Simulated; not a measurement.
# LiCs2F6, a composed functional: a self-consistent calculation at fixed positions

Program: an electronic-structure code (development build), plane waves with its own PAW datasets. The cell is a crystal's, with a point defect. It was generated, and needn't be a real material.

## Input

Lengths are in Å, energies in eV and positions fractional. Keys for the starting density, mixing and convergence are left out.

```yaml
crystal:
  lattice:
    - [3.132367, 5.540127, -0.09168]
    - [-3.284547, 5.627988, -0.058442]
    - [-0.027052, -0.070543, 5.085541]
  atoms:
    - { symbol: Li, position: [0.004051, 0.020514, 0.493235] }
    - { symbol: Cs, position: [0.34593, 0.324348, 0.29379] }
    - { symbol: Cs, position: [0.647969, 0.689141, 0.720025] }
    - { symbol: F, position: [0.153886, 0.163389, 0.787862] }
    - { symbol: F, position: [0.70949, 0.149666, 0.745958] }
    - { symbol: F, position: [0.143185, 0.719325, 0.765522] }
    - { symbol: F, position: [0.29491, 0.841952, 0.221361] }
    - { symbol: F, position: [0.85547, 0.875674, 0.23877] }
    - { symbol: F, position: [0.869377, 0.278319, 0.230399] }
kpoints:
  mp_grid: { grid: [4, 3, 4], shift: [0.0, 0.0, 0.0] }
magnetization:
  spin_polarized: false
scf:
  occupations: { method: methfessel_paxton, width: 0.2948 }
  lower_state_search: "off"
hamiltonian:
  pseudopotentials: { kind: paw }
  xc: { exchange: b88, correlation: lyp }
basis:
  ecutwfc: 420
```

## Result

- Free energy: -16447.0894 eV per cell, -1827.4544 eV per atom (its zero depends on the PAW datasets)
- Energy extrapolated to zero smearing: -16447.0348 eV per cell
- Valence electrons: 63
- k-points at the start of the run: 26
- Spin: not polarised

Electrons near each atom are the smooth valence density's integral over a sphere (radii in Å: Li 1.40, Cs 1.40, F 0.96). The spheres may overlap, only waves up to 11 Å⁻¹ are summed, and the values aren't ionic charges.

| Atom | Electrons |
|---|---|
| Li 1 | 3.08 |
| Cs 2 | 6.67 |
| Cs 3 | 6.67 |
| F 4 | 6.48 |
| F 5 | 6.48 |
| F 6 | 6.47 |
| F 7 | 6.48 |
| F 8 | 6.47 |
| F 9 | 6.48 |

Long-wave Fourier components of the smooth valence density, as its integral over the cell times exp(-iG·r), in electrons:

| h k l | d, Å | Re | Im |
|---|---|---|---|
| 0 1 0 | 5.629 | 10.4 | -0.93 |
| 1 1 0 | 5.581 | 9.36 | 0.16 |
| 1 0 0 | 5.497 | 8.06 | -0.71 |
| 0 0 1 | 5.084 | -0.51 | -0.01 |
| 1 1 -1 | 3.811 | -0.43 | -0.24 |
| 0 1 -1 | 3.781 | 0.55 | 1.31 |
| 1 0 -1 | 3.776 | 0.60 | -0.71 |
| 0 1 1 | 3.765 | -0.30 | -0.28 |
| 1 1 1 | 3.708 | -0.23 | -3.70 |
| 1 0 1 | 3.690 | 1.12 | -2.41 |
| 1 2 0 | 3.258 | 0.00 | 2.53 |
| 1 -1 0 | 3.207 | -0.58 | 2.56 |
| 2 1 0 | 3.181 | -0.79 | 0.76 |
| 0 2 0 | 2.815 | -17.6 | 0.08 |

This state isn't known to be the ground state.
